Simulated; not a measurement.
# CePt3, PBEsol: a self-consistent calculation at fixed positions

Program: an electronic-structure code (development build), plane waves with its own PAW datasets. The cell is a known structure type with other elements put in, at an estimated volume. It was generated, and needn't be a real material.

## Input

Lengths are in Å, energies in eV and positions fractional. Keys for the starting density, mixing and convergence are left out.

```yaml
crystal:
  lattice:
    - [4.279571, 0.0, 0.0]
    - [0.0, 4.279571, 0.0]
    - [0.0, 0.0, 4.279571]
  atoms:
    - { symbol: Ce, position: [0.0, 0.0, 0.0] }
    - { symbol: Pt, position: [0.0, 0.5, 0.5] }
    - { symbol: Pt, position: [0.5, 0.0, 0.5] }
    - { symbol: Pt, position: [0.5, 0.5, 0.0] }
kpoints:
  mp_grid: { grid: [4, 4, 4], shift: [0.5, 0.5, 0.5] }
magnetization:
  spin_polarized: false
scf:
  occupations: { method: fermi_dirac }
  lower_state_search: "off"
hamiltonian:
  pseudopotentials: { kind: paw }
  xc: pbesol
basis:
  ecutwfc: 420
```

## Result

- Free energy: -43639.5878 eV per cell, -10909.8970 eV per atom (its zero depends on the PAW datasets)
- Energy extrapolated to zero smearing: -43639.5002 eV per cell
- Valence electrons: 66
- k-points at the start of the run: 4
- Spin: not polarised

Electrons near each atom are the smooth valence density's integral over a sphere (radii in Å: Ce 1.40, Pt 1.40). The spheres may overlap, only waves up to 11 Å⁻¹ are summed, and the values aren't ionic charges.

| Atom | Electrons |
|---|---|
| Ce 1 | 9.40 |
| Pt 2 | 16.84 |
| Pt 3 | 16.84 |
| Pt 4 | 16.84 |

Long-wave Fourier components of the smooth valence density, as its integral over the cell times exp(-iG·r), in electrons:

| h k l | d, Å | Re | Im |
|---|---|---|---|
| 0 0 1 | 4.280 | -6.69 | 0.00 |
| 0 1 0 | 4.280 | -6.69 | 0.00 |
| 1 0 0 | 4.280 | -6.69 | 0.00 |
| 0 1 1 | 3.026 | -6.34 | 0.00 |
| 0 1 -1 | 3.026 | -6.34 | 0.00 |
| 1 0 1 | 3.026 | -6.34 | 0.00 |
| 1 0 -1 | 3.026 | -6.34 | 0.00 |
| 1 1 0 | 3.026 | -6.34 | 0.00 |
| 1 -1 0 | 3.026 | -6.34 | 0.00 |
| 1 1 1 | 2.471 | 29.2 | 0.00 |
| 1 1 -1 | 2.471 | 29.2 | 0.00 |
| 1 -1 1 | 2.471 | 29.2 | 0.00 |
| 1 -1 -1 | 2.471 | 29.2 | 0.00 |
| 0 0 2 | 2.140 | 23.3 | 0.00 |

This state isn't known to be the ground state.
